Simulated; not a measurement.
# TbCu, revPBE: a self-consistent calculation at fixed positions

Program: an electronic-structure code (development build), plane waves with its own PAW datasets. The cell is a known structure type with other elements put in, at an estimated volume. It was generated, and needn't be a real material.

## Input

Lengths are in Å, energies in eV and positions fractional. Keys for the starting density, mixing and convergence are left out.

```yaml
crystal:
  lattice:
    - [3.43162116, 0.0, 0.0]
    - [0.0, 3.43162116, 0.0]
    - [0.0, 0.0, 3.43162116]
  symmetry: { detect: false, time_reversal: true }
  atoms:
    - { symbol: Tb, position: [0.5, 0.5, 0.5], spin: 6.0 }
    - { symbol: Cu, position: [0.0, 0.0, 0.0], spin: 1.0 }
kpoints:
  mp_grid: { grid: [5, 5, 5], shift: [0.0, 0.0, 0.0] }
magnetization:
  spin_polarized: true
scf:
  occupations: { method: fermi_dirac }
  lower_state_search: "off"
hamiltonian:
  pseudopotentials: { kind: paw }
  xc: revpbe
basis:
  ecutwfc: 420
```

## Result

- Free energy: -16580.9659 eV per cell, -8290.4829 eV per atom (its zero depends on the PAW datasets)
- Energy extrapolated to zero smearing: -16580.8689 eV per cell
- Valence electrons: 38
- k-points at the start of the run: 63
- Spin: collinear
- Total spin moment of the cell: about 6.0 μB

Electrons near each atom are the smooth valence density's integral over a sphere (radii in Å: Tb 1.40, Cu 1.40). The spheres may overlap, only waves up to 11 Å⁻¹ are summed, and the values aren't ionic charges. The spin moments are the program's own, from other spheres that don't overlap.

| Atom | Electrons | Spin moment, μB |
|---|---|---|
| Tb 1 | 16.79 | 5.86 |
| Cu 2 | 18.55 | 0.01 |

Long-wave Fourier components of the smooth valence density, as its integral over the cell times exp(-iG·r), in electrons:

| h k l | d, Å | Re | Im |
|---|---|---|---|
| 0 0 1 | 3.432 | 2.76 | 0.00 |
| 0 1 0 | 3.432 | 2.76 | 0.00 |
| 1 0 0 | 3.432 | 2.76 | 0.00 |
| 0 1 1 | 2.426 | 22.5 | 0.00 |
| 0 1 -1 | 2.426 | 22.5 | 0.00 |
| 1 0 1 | 2.426 | 22.5 | 0.00 |
| 1 0 -1 | 2.426 | 22.5 | 0.00 |
| 1 1 0 | 2.426 | 22.5 | 0.00 |
| 1 -1 0 | 2.426 | 22.5 | 0.00 |
| 1 1 1 | 1.981 | 3.57 | 0.00 |
| 1 1 -1 | 1.981 | 3.57 | 0.00 |
| 1 -1 1 | 1.981 | 3.57 | 0.00 |
| 1 -1 -1 | 1.981 | 3.57 | 0.00 |
| 0 0 2 | 1.716 | 15.9 | 0.00 |

This state isn't known to be the ground state. An open f shell has many self-consistent states, and a run often ends in a higher one.
